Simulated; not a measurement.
# Ir2B2Ba, ωPBEh: a self-consistent calculation at fixed positions

Program: an electronic-structure code (development build), plane waves with its own PAW datasets. The cell is strained, with displaced atoms. It was generated, and needn't be a real material.

## Input

Lengths are in Å, energies in eV and positions fractional. Keys for the starting density, mixing and convergence are left out.

```yaml
crystal:
  lattice:
    - [0.006889, 3.830758, 0.035761]
    - [3.917179, 0.006889, -0.004235]
    - [1.968171, 1.866991, -5.537572]
  atoms:
    - { symbol: Ir, position: [0.75258, 0.292415, 0.470018], spin: 1.0 }
    - { symbol: Ir, position: [0.322713, 0.797641, 0.476716], spin: 1.0 }
    - { symbol: B, position: [0.35259, 0.378672, 0.267123] }
    - { symbol: B, position: [0.623921, 0.613876, 0.761078] }
    - { symbol: Ba, position: [0.058314, 0.031102, 0.98333] }
kpoints:
  mp_grid: { grid: [3, 3, 2], shift: [0, 0, 0] }
magnetization:
  spin_polarized: true
scf:
  occupations: { method: fermi_dirac }
hamiltonian:
  pseudopotentials: { kind: paw }
  xc: wpbeh
basis:
  ecutwfc: 420
```

## Result

The hybrid ran on the mesh above. Its free energy and density were then corrected to a 5×5×3 mesh, by adding the change that a PBE run showed between the two meshes.

- Free energy: -30113.4320 eV per cell, -6022.6864 eV per atom (its zero depends on the PAW datasets)
- Valence electrons: 50
- k-points at the start of the run: 10
- Spin: collinear
- Total spin moment of the cell: about 0.1 μB

Electrons near each atom are the smooth valence density's integral over a sphere (radii in Å: Ir 1.40, B 1.15, Ba 1.40). The spheres may overlap, only waves up to 11 Å⁻¹ are summed, and the values aren't ionic charges. The spin moments are the program's own, from other spheres that don't overlap.

| Atom | Electrons | Spin moment, μB |
|---|---|---|
| Ir 1 | 16.14 | 0.03 |
| Ir 2 | 16.13 | 0.03 |
| B 3 | 2.76 | 0.00 |
| B 4 | 2.42 | 0.00 |
| Ba 5 | 7.47 | 0.00 |

Long-wave Fourier components of the smooth valence density, as its integral over the cell times exp(-iG·r), in electrons:

| h k l | d, Å | Re | Im |
|---|---|---|---|
| 0 0 1 | 5.553 | -21.5 | -4.07 |
| 0 1 1 | 3.697 | 1.54 | -0.18 |
| 0 1 0 | 3.692 | 2.44 | -1.08 |
| 1 0 0 | 3.642 | -2.86 | -0.65 |
| 1 0 1 | 3.600 | 7.48 | -1.54 |
| 0 0 2 | 2.776 | 17.7 | 7.05 |
| 1 1 1 | 2.744 | -11.6 | 4.84 |
| 1 -1 0 | 2.734 | -12.6 | -1.20 |
| 0 1 2 | 2.693 | 5.33 | -0.16 |
| 0 1 -1 | 2.688 | 4.05 | -0.67 |
| 1 0 -1 | 2.687 | 7.18 | -2.35 |
| 1 0 2 | 2.637 | -0.58 | -0.96 |
| 1 1 0 | 2.471 | 15.2 | -8.83 |
| 1 -1 -1 | 2.467 | 17.3 | -2.48 |

This state isn't known to be the ground state.
